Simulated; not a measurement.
# Pb3LuPd5I2Al, a composed functional: a self-consistent calculation at fixed positions

Program: an electronic-structure code (development build), plane waves with its own PAW datasets. The cell is a stack of two films. It was generated, and needn't be a real material.

## Input

Lengths are in Å, energies in eV and positions fractional. Keys for the starting density, mixing and convergence are left out.

```yaml
crystal:
  lattice:
    - [4.522702, -0.037721, 0.032221]
    - [-0.037721, 4.632317, -0.053472]
    - [0.105023, -0.174291, 14.658957]
  atoms:
    - { symbol: Pb, position: [0.597699, 0.881847, 0.291779] }
    - { symbol: Pb, position: [0.594981, 0.379367, 0.093399] }
    - { symbol: Pb, position: [0.0873, 0.382756, 0.290788] }
    - { symbol: Lu, position: [0.1049, 0.838842, 0.099107] }
    - { symbol: Pd, position: [0.732761, 0.734274, 0.822442] }
    - { symbol: I, position: [0.73739, 0.74451, 0.620842] }
    - { symbol: I, position: [0.195201, 0.224903, 0.456033] }
    - { symbol: Pd, position: [0.198128, 0.703025, 0.716597] }
    - { symbol: Pd, position: [0.682252, 0.221506, 0.71477] }
    - { symbol: Pd, position: [0.202909, 0.739909, 0.931095] }
    - { symbol: Pd, position: [0.719071, 0.21749, 0.923486] }
    - { symbol: Al, position: [0.215056, 0.229589, 0.825762] }
kpoints:
  mp_grid: { grid: [4, 4, 2], shift: [0.5, 0.0, 0.5] }
magnetization:
  spin_polarized: false
scf:
  occupations: { method: gaussian, width: 0.1158 }
  lower_state_search: "off"
hamiltonian:
  pseudopotentials: { kind: paw }
  xc: { exchange: { rpw86: 0.26, slater: 0.74 }, correlation: lyp }
basis:
  ecutwfc: 420
```

## Result

- Free energy: -98827.4482 eV per cell, -8235.6207 eV per atom (its zero depends on the PAW datasets)
- Energy extrapolated to zero smearing: -98827.4259 eV per cell
- Valence electrons: 194
- k-points at the start of the run: 16
- Spin: not polarised

Electrons near each atom are the smooth valence density's integral over a sphere (radii in Å: Pb 1.40, Lu 1.40, Pd 1.40, I 1.40, Al 1.40). The spheres may overlap, only waves up to 11 Å⁻¹ are summed, and the values aren't ionic charges.

| Atom | Electrons |
|---|---|
| Pb 1 | 11.99 |
| Pb 2 | 12.14 |
| Pb 3 | 12.12 |
| Lu 4 | 22.87 |
| Pd 5 | 17.29 |
| I 6 | 15.15 |
| I 7 | 15.13 |
| Pd 8 | 17.31 |
| Pd 9 | 17.26 |
| Pd 10 | 17.24 |
| Pd 11 | 17.23 |
| Al 12 | 1.95 |

Long-wave Fourier components of the smooth valence density, as its integral over the cell times exp(-iG·r), in electrons:

| h k l | d, Å | Re | Im |
|---|---|---|---|
| 0 0 1 | 14.655 | 29.4 | 27.3 |
| 0 0 2 | 7.327 | -16.7 | -0.84 |
| 0 0 3 | 4.885 | 14.2 | -13.0 |
| 0 1 0 | 4.631 | 4.07 | 23.7 |
| 1 0 0 | 4.522 | 10.3 | 7.48 |
| 0 1 -1 | 4.446 | 19.6 | 22.5 |
| 0 1 1 | 4.386 | -14.6 | 12.9 |
| 1 0 1 | 4.338 | -24.0 | -6.33 |
| 1 0 -1 | 4.304 | 31.4 | 11.5 |
| 0 1 -2 | 3.956 | -12.8 | -12.6 |
| 0 1 2 | 3.874 | 23.7 | -13.8 |
| 1 0 2 | 3.872 | 8.31 | -22.9 |
| 1 0 -2 | 3.824 | 7.70 | -15.4 |
| 0 0 4 | 3.664 | -11.4 | 8.15 |

This state isn't known to be the ground state.
